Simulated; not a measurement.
# O3Sn2K2, PBE: a self-consistent calculation at fixed positions

Program: an electronic-structure code (development build), plane waves with its own PAW datasets. The cell is strained, with displaced atoms. It was generated, and needn't be a real material.

## Input

Lengths are in Å, energies in eV and positions fractional. Keys for the starting density, mixing and convergence are left out.

```yaml
crystal:
  lattice:
    - [2.974056, 1.74752, 5.235822]
    - [-2.625316, 1.817834, 4.991207]
    - [0.235264, -3.173283, 4.971294]
  atoms:
    - { symbol: O, position: [0.996614, 0.006715, 0.543667] }
    - { symbol: O, position: [0.504302, 0.00137, 0.014271] }
    - { symbol: O, position: [0.014971, 0.504779, 0.97245] }
    - { symbol: Sn, position: [0.262158, 0.217163, 0.249428] }
    - { symbol: Sn, position: [0.786956, 0.754011, 0.758029] }
    - { symbol: K, position: [0.983833, 0.044373, 0.019389] }
    - { symbol: K, position: [0.481488, 0.466314, 0.540764] }
kpoints:
  mp_grid: { grid: [4, 4, 4], shift: [0.5, 0.5, 0.0] }
magnetization:
  spin_polarized: false
scf:
  occupations: { method: fermi_dirac }
  lower_state_search: "off"
hamiltonian:
  pseudopotentials: { kind: paw }
  xc: pbe
basis:
  ecutwfc: 420
```

## Result

- Free energy: -16826.7712 eV per cell, -2403.8245 eV per atom (its zero depends on the PAW datasets)
- Energy extrapolated to zero smearing: -16826.7711 eV per cell
- Valence electrons: 64
- k-points at the start of the run: 32
- Spin: not polarised

Electrons near each atom are the smooth valence density's integral over a sphere (radii in Å: O 0.95, Sn 1.40, K 1.40). The spheres may overlap, only waves up to 11 Å⁻¹ are summed, and the values aren't ionic charges.

| Atom | Electrons |
|---|---|
| O 1 | 5.73 |
| O 2 | 5.92 |
| O 3 | 5.76 |
| Sn 4 | 12.94 |
| Sn 5 | 12.94 |
| K 6 | 7.86 |
| K 7 | 7.91 |

Long-wave Fourier components of the smooth valence density, as its integral over the cell times exp(-iG·r), in electrons:

| h k l | d, Å | Re | Im |
|---|---|---|---|
| 1 1 1 | 5.047 | -21.4 | -0.12 |
| 1 0 0 | 4.717 | 7.16 | -0.58 |
| 0 0 1 | 4.628 | 6.16 | 2.84 |
| 0 1 0 | 4.621 | 7.66 | -3.17 |
| 1 1 0 | 4.253 | -13.0 | 2.99 |
| 1 0 1 | 4.215 | -12.4 | 4.90 |
| 0 1 1 | 3.888 | -12.5 | -3.57 |
| 2 1 1 | 3.127 | 21.3 | -3.07 |
| 1 2 1 | 2.937 | 19.7 | 0.92 |
| 1 1 2 | 2.928 | 19.6 | -7.04 |
| 0 1 -1 | 2.876 | 20.5 | 3.40 |
| 1 0 -1 | 2.806 | 20.0 | -1.95 |
| 1 -1 0 | 2.792 | 19.6 | -1.73 |
| 2 2 1 | 2.650 | 9.42 | -4.21 |

This state isn't known to be the ground state.
